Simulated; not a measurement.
# Cl2N2Ti2, a composed functional: a self-consistent calculation at fixed positions

Program: an electronic-structure code (development build), plane waves with its own PAW datasets. The cell is a known structure type with other elements put in, at an estimated volume. It was generated, and needn't be a real material.

## Input

Lengths are in Å, energies in eV and positions fractional. Keys for the starting density, mixing and convergence are left out.

```yaml
crystal:
  lattice:
    - [1.75667, 3.04264, 0.0]
    - [-1.75667, 3.04264, 0.0]
    - [0.0, -2.028427, 8.992226]
  atoms:
    - { symbol: Cl, position: [0.3868, 0.3868, 0.1604] }
    - { symbol: Cl, position: [0.6132, 0.6132, 0.8396] }
    - { symbol: "N", position: [0.2039, 0.2039, 0.6117] }
    - { symbol: "N", position: [0.7961, 0.7961, 0.3883] }
    - { symbol: Ti, position: [0.1194, 0.1194, 0.3582], spin: 1.0 }
    - { symbol: Ti, position: [0.8806, 0.8806, 0.6418], spin: 1.0 }
kpoints:
  mp_grid: { grid: [4, 4, 1], shift: [0, 0, 0] }
magnetization:
  spin_polarized: true
scf:
  occupations: { method: fermi_dirac }
hamiltonian:
  pseudopotentials: { kind: paw }
  xc: { exchange: pbe, correlation: pbe, exx: { coeff: 0.347 } }
basis:
  ecutwfc: 420
```

## Result

The hybrid ran on the mesh above. Its free energy and density were then corrected to a 6×6×2 mesh, by adding the change that a PBE run showed between the two meshes.

- Free energy: -7936.2030 eV per cell, -1322.7005 eV per atom (its zero depends on the PAW datasets)
- Valence electrons: 48
- k-points at the start of the run: 7
- Spin: collinear, with every site's spin moment under 0.01 μB

Electrons near each atom are the smooth valence density's integral over a sphere (radii in Å: Cl 1.28, N 1.02, Ti 1.40). The spheres may overlap, only waves up to 11 Å⁻¹ are summed, and the values aren't ionic charges.

| Atom | Electrons |
|---|---|
| Cl 1 | 6.22 |
| Cl 2 | 6.22 |
| N 3 | 4.94 |
| N 4 | 4.94 |
| Ti 5 | 10.97 |
| Ti 6 | 10.97 |

Long-wave Fourier components of the smooth valence density, as the integral over the cell of the density times exp(-iG·r), in electrons:

| h k l | d, Å | Re | Im |
|---|---|---|---|
| 0 0 1 | 8.992 | -14.3 | 0.00 |
| 0 0 2 | 4.496 | -6.78 | 0.00 |
| 1 0 0 | 3.023 | 7.07 | 0.00 |
| 0 1 0 | 3.023 | 7.07 | 0.00 |
| 1 1 -1 | 3.023 | 7.07 | 0.00 |
| 0 0 3 | 2.997 | 9.17 | 0.00 |
| 1 0 -1 | 2.968 | -3.86 | 0.00 |
| 0 1 -1 | 2.968 | -3.86 | 0.00 |
| 1 1 0 | 2.968 | -3.86 | 0.00 |
| 1 0 1 | 2.773 | -16.5 | 0.00 |
| 0 1 1 | 2.773 | -16.5 | 0.00 |
| 1 1 -2 | 2.773 | -16.5 | 0.00 |
| 0 1 -2 | 2.650 | 1.10 | 0.00 |
| 1 0 -2 | 2.650 | 1.10 | 0.00 |

This state isn't known to be the ground state. A hybrid can settle in a wrong state on a partly filled d or f shell, so these values are doubtful.
